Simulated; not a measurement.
# Li2O2Cl2, PBEsol: a self-consistent calculation at fixed positions

Program: an electronic-structure code (development build), plane waves with its own PAW datasets. The cell is a known structure type with other elements put in, then strained and with its atoms displaced. It was generated, and needn't be a real material.

## Input

Lengths are in Å, energies in eV and positions fractional. Keys for the starting density, mixing and convergence are left out.

```yaml
crystal:
  lattice:
    - [3.523735, -0.011444, -0.021548]
    - [-0.009918, 3.052, 0.023798]
    - [-0.042831, 0.054581, 6.983118]
  atoms:
    - { symbol: Li, position: [0.965671, 0.521076, 0.109938] }
    - { symbol: Li, position: [0.508286, 0.999311, 0.875166] }
    - { symbol: O, position: [0.030755, 0.962729, 0.975802] }
    - { symbol: O, position: [0.421856, 0.516747, 0.011987] }
    - { symbol: Cl, position: [0.938592, 0.976257, 0.358562] }
    - { symbol: Cl, position: [0.50434, 0.442169, 0.649175] }
kpoints:
  mp_grid: { grid: [5, 6, 3], shift: [0.0, 0.5, 0.5] }
magnetization:
  spin_polarized: false
scf:
  occupations: { method: fermi_dirac, width: 0.1212 }
  lower_state_search: "off"
hamiltonian:
  pseudopotentials: { kind: paw }
  xc: pbesol
total_charge: 1
basis:
  ecutwfc: 420
```

## Result

- Free energy: -3648.4700 eV per cell, -608.0783 eV per atom (its zero depends on the PAW datasets)
- Energy extrapolated to zero smearing: -3648.3066 eV per cell
- Valence electrons: 31
- k-points at the start of the run: 45
- Spin: not polarised

Electrons near each atom are the smooth valence density's integral over a sphere (radii in Å: Li 1.40, O 0.95, Cl 1.28). The spheres may overlap, only waves up to 11 Å⁻¹ are summed, and the values aren't ionic charges.

| Atom | Electrons |
|---|---|
| Li 1 | 4.98 |
| Li 2 | 4.79 |
| O 3 | 5.32 |
| O 4 | 5.30 |
| Cl 5 | 5.78 |
| Cl 6 | 5.82 |

Long-wave Fourier components of the smooth valence density, as its integral over the cell times exp(-iG·r), in electrons:

| h k l | d, Å | Re | Im |
|---|---|---|---|
| 0 0 1 | 6.982 | 7.66 | 0.80 |
| 1 0 0 | 3.523 | 0.14 | -0.95 |
| 0 0 2 | 3.491 | 7.36 | 0.82 |
| 1 0 -1 | 3.161 | -0.59 | 3.64 |
| 1 0 1 | 3.130 | 1.64 | -10.4 |
| 0 1 0 | 3.052 | 0.14 | 1.03 |
| 0 1 1 | 2.812 | 0.86 | 0.64 |
| 0 1 -1 | 2.780 | -1.70 | 3.15 |
| 1 0 -2 | 2.495 | 1.46 | -5.30 |
| 1 0 2 | 2.465 | 0.26 | -0.01 |
| 0 0 3 | 2.327 | 8.37 | 0.17 |
| 0 1 2 | 2.316 | -1.30 | 9.96 |
| 1 -1 0 | 2.314 | 6.83 | -0.28 |
| 1 1 0 | 2.300 | 6.90 | 3.08 |

This state isn't known to be the ground state.
